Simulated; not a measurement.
# Cu3SbSe4S, PBE +U: a self-consistent calculation at fixed positions

Program: an electronic-structure code (development build), plane waves with its own PAW datasets. The cell is a crystal's, with a point defect. It was generated, and needn't be a real material.

## Input

Lengths are in Å, energies in eV and positions fractional. Keys for the starting density, mixing and convergence are left out.

```yaml
crystal:
  lattice:
    - [-0.031523, 5.950381, 0.00397]
    - [5.915326, -0.031523, -0.026394]
    - [2.968198, 2.955474, -5.958362]
  atoms:
    - { symbol: Cu, position: [0.505925, 0.485337, 0.024743], spin: 1.0 }
    - { symbol: Sb, position: [0.976649, 0.006561, 0.001002] }
    - { symbol: Se, position: [0.611032, 0.570009, 0.274351] }
    - { symbol: Se, position: [0.38076, 0.843049, 0.733894] }
    - { symbol: Se, position: [0.085517, 0.127988, 0.260391] }
    - { symbol: Se, position: [0.874921, 0.390068, 0.741114] }
    - { symbol: Cu, position: [0.761833, 0.240879, 0.524875], spin: 1.0 }
    - { symbol: Cu, position: [0.244062, 0.772752, 0.497917], spin: 1.0 }
    - { symbol: S, position: [0.056382, 0.509528, 0.929603] }
kpoints:
  mp_grid: { grid: [4, 4, 3], shift: [0.0, 0.5, 0.5] }
magnetization:
  spin_polarized: true
scf:
  occupations: { method: fermi_dirac }
hamiltonian:
  pseudopotentials: { kind: paw }
  xc: pbe
  hubbard:
    sites: [{ species: Cu, l: d, u_eff: 1.57 }]
    projectors: all-electron-ortho-atomic
basis:
  ecutwfc: 420
```

## Result

- Free energy: -49135.2992 eV per cell, -5459.4777 eV per atom (its zero depends on the PAW datasets)
- Energy extrapolated to zero smearing: -49135.2365 eV per cell
- Valence electrons: 142
- k-points at the start of the run: 24
- Spin: collinear, with every site's spin moment under 0.01 μB

Electrons near each atom are the smooth valence density's integral over a sphere (radii in Å: Cu 1.40, Sb 1.40, Se 1.40, S 1.32). The spheres may overlap, only waves up to 11 Å⁻¹ are summed, and the values aren't ionic charges.

| Atom | Electrons |
|---|---|
| Cu 1 | 18.40 |
| Sb 2 | 13.07 |
| Se 3 | 14.98 |
| Se 4 | 15.10 |
| Se 5 | 15.08 |
| Se 6 | 15.20 |
| Cu 7 | 18.48 |
| Cu 8 | 18.45 |
| S 9 | 5.44 |

Long-wave Fourier components of the smooth valence density, as its integral over the cell times exp(-iG·r), in electrons:

| h k l | d, Å | Re | Im |
|---|---|---|---|
| 0 0 1 | 5.947 | -5.96 | 1.79 |
| 1 0 0 | 5.324 | 1.88 | 3.00 |
| 1 0 1 | 5.319 | -2.50 | 3.68 |
| 0 1 1 | 5.315 | -15.5 | -2.28 |
| 0 1 0 | 5.277 | -12.1 | -3.30 |
| 1 -1 0 | 4.217 | -9.27 | 2.17 |
| 1 1 1 | 4.173 | -8.98 | 0.87 |
| 1 -1 -1 | 3.452 | 54.1 | 53.0 |
| 1 -1 1 | 3.428 | 48.9 | -50.0 |
| 1 1 2 | 3.425 | 44.5 | 35.4 |
| 1 1 0 | 3.407 | 61.1 | -44.1 |
| 0 1 2 | 3.307 | -4.04 | 0.09 |
| 1 0 -1 | 3.301 | -2.82 | -1.47 |
| 1 0 2 | 3.297 | 1.01 | 4.68 |

This state isn't known to be the ground state.
